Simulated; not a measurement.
# Ru2HoSi2, PBE: a self-consistent calculation at fixed positions

Program: an electronic-structure code (development build), plane waves with its own PAW datasets. The cell is strained, with displaced atoms. It was generated, and needn't be a real material.

## Input

Lengths are in Å, energies in eV and positions fractional. Keys for the starting density, mixing and convergence are left out.

```yaml
crystal:
  lattice:
    - [0.0016, 4.222023, 0.018995]
    - [4.124553, 0.0016, 0.00646]
    - [2.055631, 2.089919, -4.882821]
  atoms:
    - { symbol: Ru, position: [0.753256, 0.281715, 0.471867], spin: 2.0 }
    - { symbol: Ru, position: [0.254559, 0.715013, 0.49602], spin: 2.0 }
    - { symbol: Ho, position: [0.016381, 0.984227, 0.003891], spin: 4.0 }
    - { symbol: Si, position: [0.395026, 0.401785, 0.241421] }
    - { symbol: Si, position: [0.629621, 0.670472, 0.714404] }
kpoints:
  mp_grid: { grid: [5, 5, 4], shift: [0.0, 0.0, 0.5] }
magnetization:
  spin_polarized: true
scf:
  occupations: { method: fermi_dirac }
hamiltonian:
  pseudopotentials: { kind: paw }
  xc: pbe
basis:
  ecutwfc: 420
```

## Result

- Free energy: -24351.9052 eV per cell, -4870.3810 eV per atom (its zero depends on the PAW datasets)
- Energy extrapolated to zero smearing: -24351.8250 eV per cell
- Valence electrons: 61
- k-points at the start of the run: 50
- Spin: collinear
- Total spin moment of the cell: about 3.7 μB

Electrons near each atom are the smooth valence density's integral over a sphere (radii in Å: Ru 1.40, Ho 1.40, Si 1.40). The spheres may overlap, only waves up to 11 Å⁻¹ are summed, and the values aren't ionic charges. The spin moments are the program's own, from other spheres that don't overlap.

| Atom | Electrons | Spin moment, μB |
|---|---|---|
| Ru 1 | 15.48 | 0.01 |
| Ru 2 | 15.50 | 0.01 |
| Ho 3 | 18.83 | 3.63 |
| Si 4 | 4.02 | 0.00 |
| Si 5 | 3.93 | 0.00 |

Long-wave Fourier components of the smooth valence density, as its integral over the cell times exp(-iG·r), in electrons:

| h k l | d, Å | Re | Im |
|---|---|---|---|
| 0 0 1 | 4.895 | -9.26 | -3.14 |
| 1 0 0 | 3.889 | 12.7 | -1.41 |
| 1 0 1 | 3.864 | 15.2 | -1.99 |
| 0 1 0 | 3.805 | 8.22 | 2.05 |
| 0 1 1 | 3.797 | 16.1 | 1.74 |
| 1 1 1 | 2.951 | -3.48 | -2.42 |
| 1 -1 0 | 2.949 | -3.53 | -1.68 |
| 1 0 -1 | 2.593 | 11.8 | -1.00 |
| 1 0 2 | 2.571 | 10.4 | -2.07 |
| 0 1 -1 | 2.563 | 17.4 | 0.68 |
| 0 1 2 | 2.555 | 12.0 | 0.43 |
| 1 1 0 | 2.537 | 27.7 | -0.26 |
| 1 -1 -1 | 2.531 | 27.4 | -4.29 |
| 1 -1 1 | 2.522 | 26.6 | -1.70 |

A later search on this cell and these settings reached a state 2.0 meV per atom lower, so the state above isn't the ground state. An open f shell has many self-consistent states, and a run often ends in a higher one.
